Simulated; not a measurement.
# Ca2Ni2Ga4, PBE: a self-consistent calculation at fixed positions

Program: an electronic-structure code (development build), plane waves with its own PAW datasets. The cell is strained, with displaced atoms. It was generated, and needn't be a real material.

## Input

Lengths are in Å, energies in eV and positions fractional. Keys for the starting density, mixing and convergence are left out.

```yaml
crystal:
  lattice:
    - [4.1573, -0.113196, 0.183915]
    - [2.223205, -5.403158, 0.01179]
    - [-0.315417, -0.107662, -7.240377]
  atoms:
    - { symbol: Ca, position: [0.400733, 0.132796, 0.24039] }
    - { symbol: Ca, position: [0.533971, 0.860544, 0.71567] }
    - { symbol: Ni, position: [0.230067, 0.451999, 0.796286] }
    - { symbol: Ni, position: [0.697033, 0.535933, 0.279756] }
    - { symbol: Ga, position: [0.184276, 0.676184, 0.471125] }
    - { symbol: Ga, position: [0.830858, 0.330758, 0.970954] }
    - { symbol: Ga, position: [0.789089, 0.270285, 0.58861] }
    - { symbol: Ga, position: [0.125043, 0.701919, 0.031421] }
kpoints:
  mp_grid: { grid: [5, 4, 3], shift: [0.0, 0.5, 0.0] }
magnetization:
  spin_polarized: false
scf:
  occupations: { method: fermi_dirac, width: 0.0727 }
  lower_state_search: "off"
hamiltonian:
  pseudopotentials: { kind: paw }
  xc: pbe
basis:
  ecutwfc: 420
```

## Result

- Free energy: -30447.6911 eV per cell, -3805.9614 eV per atom (its zero depends on the PAW datasets)
- Energy extrapolated to zero smearing: -30447.6503 eV per cell
- Valence electrons: 108
- k-points at the start of the run: 30
- Spin: not polarised

Electrons near each atom are the smooth valence density's integral over a sphere (radii in Å: Ca 1.40, Ni 1.38, Ga 1.40). The spheres may overlap, only waves up to 11 Å⁻¹ are summed, and the values aren't ionic charges.

| Atom | Electrons |
|---|---|
| Ca 1 | 8.45 |
| Ca 2 | 8.55 |
| Ni 3 | 17.73 |
| Ni 4 | 17.48 |
| Ga 5 | 11.99 |
| Ga 6 | 12.06 |
| Ga 7 | 11.92 |
| Ga 8 | 12.04 |

Long-wave Fourier components of the smooth valence density, as its integral over the cell times exp(-iG·r), in electrons:

| h k l | d, Å | Re | Im |
|---|---|---|---|
| 0 0 1 | 7.216 | 1.96 | 3.42 |
| 0 1 0 | 5.338 | -36.7 | -1.17 |
| 0 1 1 | 4.362 | 3.60 | -2.95 |
| 0 1 -1 | 4.225 | -12.6 | -3.28 |
| 1 1 0 | 3.936 | 9.83 | 0.50 |
| 1 0 0 | 3.789 | 3.86 | -0.94 |
| 0 0 2 | 3.608 | -6.14 | 4.33 |
| 1 1 -1 | 3.565 | 9.75 | 5.69 |
| 1 0 -1 | 3.491 | -4.85 | -10.4 |
| 1 1 1 | 3.355 | -20.9 | 1.01 |
| 1 0 1 | 3.233 | 20.4 | 0.71 |
| 0 1 2 | 3.037 | 2.92 | -10.1 |
| 0 1 -2 | 2.944 | 7.73 | 19.7 |
| 1 2 0 | 2.777 | -22.3 | -1.93 |

This state isn't known to be the ground state.
